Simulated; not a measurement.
# BiAgCs2Br5Cl, PBE: a self-consistent calculation at fixed positions

Program: an electronic-structure code (development build), plane waves with its own PAW datasets. The cell is a crystal's, with a point defect. It was generated, and needn't be a real material.

## Input

Lengths are in Å, energies in eV and positions fractional. Keys for the starting density, mixing and convergence are left out.

```yaml
crystal:
  lattice:
    - [0.023618, 5.46924, 5.366873]
    - [5.666073, -0.037907, 5.428398]
    - [5.705453, 5.570145, -0.077288]
  atoms:
    - { symbol: Bi, position: [0.984731, 0.994968, 0.001894] }
    - { symbol: Ag, position: [0.501608, 0.494809, 0.504708] }
    - { symbol: Cs, position: [0.235401, 0.253313, 0.260081] }
    - { symbol: Cs, position: [0.767311, 0.737297, 0.744075] }
    - { symbol: Br, position: [0.250248, 0.721169, 0.258736] }
    - { symbol: Br, position: [0.249762, 0.75434, 0.748102] }
    - { symbol: Br, position: [0.739325, 0.256979, 0.737544] }
    - { symbol: Cl, position: [0.751106, 0.233807, 0.250742] }
    - { symbol: Br, position: [0.227969, 0.252, 0.766191] }
    - { symbol: Br, position: [0.742437, 0.768499, 0.237512] }
kpoints:
  mp_grid: { grid: [3, 3, 3], shift: [0.0, 0.5, 0.5] }
magnetization:
  spin_polarized: true
scf:
  occupations: { method: fermi_dirac }
hamiltonian:
  pseudopotentials: { kind: paw }
  xc: pbe
total_charge: -1
basis:
  ecutwfc: 420
```

## Result

- Free energy: -46328.4933 eV per cell, -4632.8493 eV per atom (its zero depends on the PAW datasets)
- Energy extrapolated to zero smearing: -46328.4614 eV per cell
- Valence electrons: 95
- k-points at the start of the run: 14
- Spin: collinear, with every site's spin moment under 0.01 μB

Electrons near each atom are the smooth valence density's integral over a sphere (radii in Å: Bi 1.40, Ag 1.40, Cs 1.40, Br 1.40, Cl 1.28). The spheres may overlap, only waves up to 11 Å⁻¹ are summed, and the values aren't ionic charges.

| Atom | Electrons |
|---|---|
| Bi 1 | 12.87 |
| Ag 2 | 18.04 |
| Cs 3 | 6.69 |
| Cs 4 | 6.69 |
| Br 5 | 6.12 |
| Br 6 | 6.13 |
| Br 7 | 6.16 |
| Cl 8 | 6.21 |
| Br 9 | 6.16 |
| Br 10 | 6.21 |

Long-wave Fourier components of the smooth valence density, as its integral over the cell times exp(-iG·r), in electrons:

| h k l | d, Å | Re | Im |
|---|---|---|---|
| 0 0 1 | 6.490 | -5.08 | 0.09 |
| 0 1 0 | 6.430 | -5.19 | -0.58 |
| 1 1 1 | 6.367 | -3.81 | 1.27 |
| 1 0 0 | 6.332 | -3.12 | 1.63 |
| 0 1 1 | 5.674 | 27.1 | -0.35 |
| 1 0 1 | 5.537 | 27.5 | 1.03 |
| 1 1 0 | 5.435 | 27.4 | 2.82 |
| 1 1 2 | 3.985 | 25.0 | -0.99 |
| 1 -1 0 | 3.941 | 24.7 | 1.70 |
| 1 0 -1 | 3.930 | 24.7 | 0.73 |
| 0 1 -1 | 3.929 | 26.0 | 2.04 |
| 1 2 1 | 3.920 | 24.5 | 3.36 |
| 2 1 1 | 3.831 | 25.3 | 0.00 |
| 0 1 2 | 3.421 | -3.33 | 0.94 |

This state isn't known to be the ground state.
